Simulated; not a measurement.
# ScV2O8K3, a composed functional: a self-consistent calculation at fixed positions

Program: an electronic-structure code (development build), plane waves with its own PAW datasets. The cell is strained, with displaced atoms. It was generated, and needn't be a real material.

## Input

Lengths are in Å, energies in eV and positions fractional. Keys for the starting density, mixing and convergence are left out.

```yaml
crystal:
  lattice:
    - [5.799566, 0.002495, -0.00023]
    - [-2.897622, 5.027457, 0.003284]
    - [-0.000298, 0.004745, 7.520596]
  atoms:
    - { symbol: Sc, position: [0.989972, 0.985385, 0.490329] }
    - { symbol: V, position: [0.649682, 0.33309, 0.740529] }
    - { symbol: V, position: [0.33329, 0.681016, 0.24843] }
    - { symbol: O, position: [0.667733, 0.34029, 0.970836] }
    - { symbol: O, position: [0.312278, 0.661628, 0.015549] }
    - { symbol: O, position: [0.33743, 0.193133, 0.663843] }
    - { symbol: O, position: [0.813711, 0.178926, 0.67503] }
    - { symbol: O, position: [0.826635, 0.678078, 0.65341] }
    - { symbol: O, position: [0.18334, 0.319655, 0.339887] }
    - { symbol: O, position: [0.176265, 0.850996, 0.343693] }
    - { symbol: O, position: [0.661812, 0.829336, 0.343524] }
    - { symbol: K, position: [0.665987, 0.344666, 0.333706] }
    - { symbol: K, position: [0.361251, 0.683017, 0.685842] }
    - { symbol: K, position: [0.988048, 0.973597, 0.998979] }
kpoints:
  mp_grid: { grid: [4, 4, 3], shift: [0.5, 0.5, 0.5] }
magnetization:
  spin_polarized: false
scf:
  occupations: { method: fermi_dirac, width: 0.0809 }
  lower_state_search: "off"
hamiltonian:
  pseudopotentials: { kind: paw }
  xc: { exchange: { b88: 0.64, rpw86: 0.36 }, correlation: lyp }
basis:
  ecutwfc: 420
```

## Result

- Free energy: -17226.5238 eV per cell, -1230.4660 eV per atom (its zero depends on the PAW datasets)
- Energy extrapolated to zero smearing: -17226.5238 eV per cell
- Valence electrons: 112
- k-points at the start of the run: 24
- Spin: not polarised

Electrons near each atom are the smooth valence density's integral over a sphere (radii in Å: Sc 1.40, V 1.40, O 0.95, K 1.40). The spheres may overlap, only waves up to 11 Å⁻¹ are summed, and the values aren't ionic charges.

| Atom | Electrons |
|---|---|
| Sc 1 | 10.29 |
| V 2 | 14.65 |
| V 3 | 13.55 |
| O 4 | 5.61 |
| O 5 | 5.58 |
| O 6 | 5.77 |
| O 7 | 5.75 |
| O 8 | 5.72 |
| O 9 | 5.63 |
| O 10 | 5.73 |
| O 11 | 5.72 |
| K 12 | 7.88 |
| K 13 | 7.89 |
| K 14 | 7.79 |

Long-wave Fourier components of the smooth valence density, as its integral over the cell times exp(-iG·r), in electrons:

| h k l | d, Å | Re | Im |
|---|---|---|---|
| 0 0 1 | 7.521 | -16.4 | 0.81 |
| 0 1 0 | 5.029 | -1.58 | 2.00 |
| 1 0 0 | 5.026 | -5.25 | 0.88 |
| 1 -1 0 | 5.022 | 0.13 | -2.97 |
| 0 1 1 | 4.183 | 10.0 | -0.91 |
| 1 0 1 | 4.180 | -21.3 | -4.16 |
| 1 -1 -1 | 4.178 | -22.9 | 1.19 |
| 0 1 -1 | 4.178 | -23.1 | 2.80 |
| 1 0 -1 | 4.178 | 12.8 | 0.99 |
| 1 -1 1 | 4.175 | 6.64 | 1.27 |
| 0 0 2 | 3.760 | -15.9 | 1.97 |
| 0 1 2 | 3.013 | 16.4 | 3.54 |
| 1 0 2 | 3.012 | 17.9 | 2.38 |
| 1 -1 -2 | 3.011 | 13.6 | -2.45 |

This state isn't known to be the ground state.
